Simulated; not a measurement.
# SnCu2MnZrGeNi2, r2SCAN +U: a self-consistent calculation at fixed positions

Program: an electronic-structure code (development build), plane waves with its own PAW datasets. The cell is a stack of two films. It was generated, and needn't be a real material.

## Input

Lengths are in Å, energies in eV and positions fractional. Keys for the starting density, mixing and convergence are left out.

```yaml
crystal:
  lattice:
    - [4.338704, 0.005333, -0.001722]
    - [2.164733, -3.75585, -0.001105]
    - [-0.003051, 0.000498, 7.687539]
  atoms:
    - { symbol: Sn, position: [0.943114, 0.235673, 0.053169], spin: 0.0 }
    - { symbol: Cu, position: [0.323912, 0.537007, 0.174636], spin: 1.0 }
    - { symbol: Cu, position: [0.977662, 0.2559, 0.410105], spin: 1.0 }
    - { symbol: Mn, position: [0.624891, 0.899636, 0.280568], spin: 4.5 }
    - { symbol: Zr, position: [0.075798, 0.637293, 0.817727], spin: 0.0 }
    - { symbol: Ge, position: [0.386992, 0.986619, 0.583193], spin: 0.0 }
    - { symbol: Ni, position: [0.726776, 0.289255, 0.702662], spin: 2.0 }
    - { symbol: Ni, position: [0.42909, 0.956616, 0.933463], spin: 2.0 }
kpoints:
  mp_grid: { grid: [5, 5, 3], shift: [0.5, 0.0, 0.5] }
magnetization:
  spin_polarized: true
scf:
  occupations: { method: fermi_dirac, width: 0.0308 }
hamiltonian:
  pseudopotentials: { kind: paw }
  xc: r2scan
  hubbard:
    projectors: all-electron-ortho-atomic
    sites:
      - { species: Cu, l: d, u_eff: 3.5 }
      - { species: Ni, l: d, u_eff: 3.2 }
basis:
  ecutwfc: 500
```

## Result

- Free energy: -43388.5341 eV per cell, -5423.5668 eV per atom (its zero depends on the PAW datasets)
- Energy extrapolated to zero smearing: -43388.5293 eV per cell
- Valence electrons: 129
- k-points at the start of the run: 38
- Spin: collinear
- Total spin moment of the cell: about 4.3 μB

Electrons near each atom are the smooth valence density's integral over a sphere (radii in Å: Sn 1.40, Cu 1.40, Mn 1.40, Zr 1.40, Ge 1.40, Ni 1.38). The spheres may overlap, only waves up to 11 Å⁻¹ are summed, and the values aren't ionic charges. The spin moments are the program's own, from other spheres that don't overlap.

| Atom | Electrons | Spin moment, μB |
|---|---|---|
| Sn 1 | 12.84 | 0.00 |
| Cu 2 | 18.72 | 0.02 |
| Cu 3 | 18.90 | 0.03 |
| Mn 4 | 14.19 | 3.92 |
| Zr 5 | 10.14 | 0.02 |
| Ge 6 | 13.35 | -0.01 |
| Ni 7 | 17.84 | 0.03 |
| Ni 8 | 18.30 | 0.05 |

Long-wave Fourier components of the smooth valence density, as its integral over the cell times exp(-iG·r), in electrons:

| h k l | d, Å | Re | Im |
|---|---|---|---|
| 0 0 1 | 7.688 | 5.92 | -4.21 |
| 0 0 2 | 3.844 | -7.46 | -1.21 |
| 1 0 0 | 3.762 | -8.01 | -2.57 |
| 0 1 0 | 3.759 | 11.0 | -19.1 |
| 1 1 0 | 3.754 | -1.10 | -22.5 |
| 1 0 -1 | 3.380 | -1.17 | -9.00 |
| 1 0 1 | 3.378 | -15.9 | -14.8 |
| 0 1 -1 | 3.377 | -9.40 | 5.82 |
| 0 1 1 | 3.376 | 0.98 | 21.9 |
| 1 1 -1 | 3.374 | -3.98 | 6.89 |
| 1 1 1 | 3.372 | 4.69 | 15.2 |
| 1 0 -2 | 2.689 | 13.2 | -24.5 |
| 1 0 2 | 2.688 | 3.86 | 0.27 |
| 0 1 -2 | 2.688 | 22.1 | -21.9 |

This state isn't known to be the ground state.
